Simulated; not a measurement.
# LiIrF6, PBE: a self-consistent calculation at fixed positions

Program: an electronic-structure code (development build), plane waves with its own PAW datasets. The cell is disordered. It was generated, and needn't be a real material.

## Input

Lengths are in Å, energies in eV and positions fractional. Keys for the starting density, mixing and convergence are left out.

```yaml
crystal:
  lattice:
    - [5.004987, -0.248486, 0.274809]
    - [0.590423, 5.026172, -0.070328]
    - [-0.096736, 0.852967, 4.250136]
  atoms:
    - { symbol: Li, position: [0.765016, 0.611904, 0.016608] }
    - { symbol: Ir, position: [0.358526, 0.997841, 0.338085] }
    - { symbol: F, position: [0.062178, 0.408153, 0.489199] }
    - { symbol: F, position: [0.952236, 0.044993, 0.728432] }
    - { symbol: F, position: [0.24521, 0.726898, 0.896515] }
    - { symbol: F, position: [0.33937, 0.3588, 0.817113] }
    - { symbol: F, position: [0.853937, 0.105208, 0.172434] }
    - { symbol: F, position: [0.675944, 0.365349, 0.57019] }
kpoints:
  mp_grid: { grid: [4, 4, 4], shift: [0.5, 0.0, 0.5] }
magnetization:
  spin_polarized: false
scf:
  occupations: { method: fermi_dirac }
  lower_state_search: "off"
hamiltonian:
  pseudopotentials: { kind: paw }
  xc: pbe
basis:
  ecutwfc: 420
```

## Result

- Free energy: -16973.1180 eV per cell, -2121.6397 eV per atom (its zero depends on the PAW datasets)
- Energy extrapolated to zero smearing: -16972.8928 eV per cell
- Valence electrons: 62
- k-points at the start of the run: 32
- Spin: not polarised

Electrons near each atom are the smooth valence density's integral over a sphere (radii in Å: Li 1.40, Ir 1.40, F 0.96). The spheres may overlap, only waves up to 11 Å⁻¹ are summed, and the values aren't ionic charges.

| Atom | Electrons |
|---|---|
| Li 1 | 2.21 |
| Ir 2 | 14.96 |
| F 3 | 6.47 |
| F 4 | 6.46 |
| F 5 | 6.49 |
| F 6 | 6.45 |
| F 7 | 6.49 |
| F 8 | 6.46 |

Long-wave Fourier components of the smooth valence density, as the integral over the cell of the density times exp(-iG·r), in electrons:

| h k l | d, Å | Re | Im |
|---|---|---|---|
| 1 0 0 | 5.007 | 1.60 | -9.82 |
| 0 1 0 | 4.969 | 8.43 | -11.0 |
| 0 0 1 | 4.266 | -6.73 | 1.27 |
| 1 1 0 | 3.645 | 6.95 | -4.69 |
| 0 1 1 | 3.566 | 1.17 | -3.60 |
| 1 -1 0 | 3.420 | -6.61 | -0.28 |
| 1 0 1 | 3.263 | 1.51 | 3.03 |
| 1 0 -1 | 3.231 | -0.42 | -4.73 |
| 0 1 -1 | 2.985 | -0.32 | 20.3 |
| 1 1 1 | 2.982 | -2.43 | 18.6 |
| 1 -1 -1 | 2.833 | 9.11 | -5.07 |
| 1 1 -1 | 2.600 | 15.9 | -1.61 |
| 1 -1 1 | 2.529 | 3.09 | 13.9 |
| 2 0 0 | 2.504 | -6.89 | 12.3 |

This state isn't known to be the ground state.
